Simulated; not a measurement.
# Ca2In4P4, PBEsol: a self-consistent calculation at fixed positions

Program: an electronic-structure code (development build), plane waves with its own PAW datasets. The cell is a slab in vacuum. It was generated, and needn't be a real material.

## Input

Lengths are in Å, energies in eV and positions fractional. Keys for the starting density, mixing and convergence are left out.

```yaml
crystal:
  lattice:
    - [17.260351, 0.0, 0.0]
    - [0.003306, -4.000456, 0.0]
    - [0.0, 0.0, 13.573054]
  atoms:
    - { symbol: Ca, position: [0.497208, 0.08231, 0.0406] }
    - { symbol: Ca, position: [0.997851, 0.070367, 0.048063] }
    - { symbol: In, position: [0.330016, 0.081685, 0.217217] }
    - { symbol: In, position: [0.830833, 0.55036, 0.121751] }
    - { symbol: In, position: [0.171194, 0.11273, 0.217204] }
    - { symbol: In, position: [0.673209, 0.60554, 0.128141] }
    - { symbol: P, position: [0.395549, 0.583065, 0.120726] }
    - { symbol: P, position: [0.890175, 0.107833, 0.208907] }
    - { symbol: P, position: [0.103972, 0.596953, 0.134366] }
    - { symbol: P, position: [0.603628, 0.089043, 0.213295] }
kpoints:
  mp_grid: { grid: [1, 5, 1], shift: [0.0, 0.5, 0.0] }
magnetization:
  spin_polarized: false
scf:
  occupations: { method: fermi_dirac, width: 0.0189 }
  lower_state_search: "off"
hamiltonian:
  pseudopotentials: { kind: paw }
  xc: pbesol
basis:
  ecutwfc: 420
```

## Result

- Free energy: -28645.9230 eV per cell, -2864.5923 eV per atom (its zero depends on the PAW datasets)
- Energy extrapolated to zero smearing: -28645.9152 eV per cell
- Valence electrons: 92
- k-points at the start of the run: 3
- Spin: not polarised

Electrons near each atom are the smooth valence density's integral over a sphere (radii in Å: Ca 1.40, In 1.40, P 1.39). The spheres may overlap, only waves up to 11 Å⁻¹ are summed, and the values aren't ionic charges.

| Atom | Electrons |
|---|---|
| Ca 1 | 8.39 |
| Ca 2 | 8.39 |
| In 3 | 11.39 |
| In 4 | 11.56 |
| In 5 | 11.44 |
| In 6 | 11.47 |
| P 7 | 4.32 |
| P 8 | 4.31 |
| P 9 | 4.35 |
| P 10 | 4.20 |

Long-wave Fourier components of the smooth valence density, as its integral over the cell times exp(-iG·r), in electrons:

| h k l | d, Å | Re | Im |
|---|---|---|---|
| 1 0 0 | 17.260 | 0.10 | 0.19 |
| 0 0 1 | 13.573 | 50.2 | -64.2 |
| 1 0 1 | 10.669 | -4.11 | 7.73 |
| 1 0 -1 | 10.669 | 4.24 | 8.60 |
| 2 0 0 | 8.630 | -4.01 | 1.09 |
| 2 0 1 | 7.283 | 6.69 | 14.1 |
| 2 0 -1 | 7.283 | 6.74 | -11.2 |
| 0 0 2 | 6.787 | -14.2 | -53.8 |
| 1 0 2 | 6.316 | 8.92 | 12.7 |
| 1 0 -2 | 6.316 | -9.57 | 14.5 |
| 3 0 0 | 5.753 | -0.42 | -0.58 |
| 2 0 2 | 5.335 | 22.6 | 6.61 |
| 2 0 -2 | 5.335 | 21.0 | -3.16 |
| 3 0 1 | 5.297 | 1.39 | -4.53 |

This state isn't known to be the ground state.
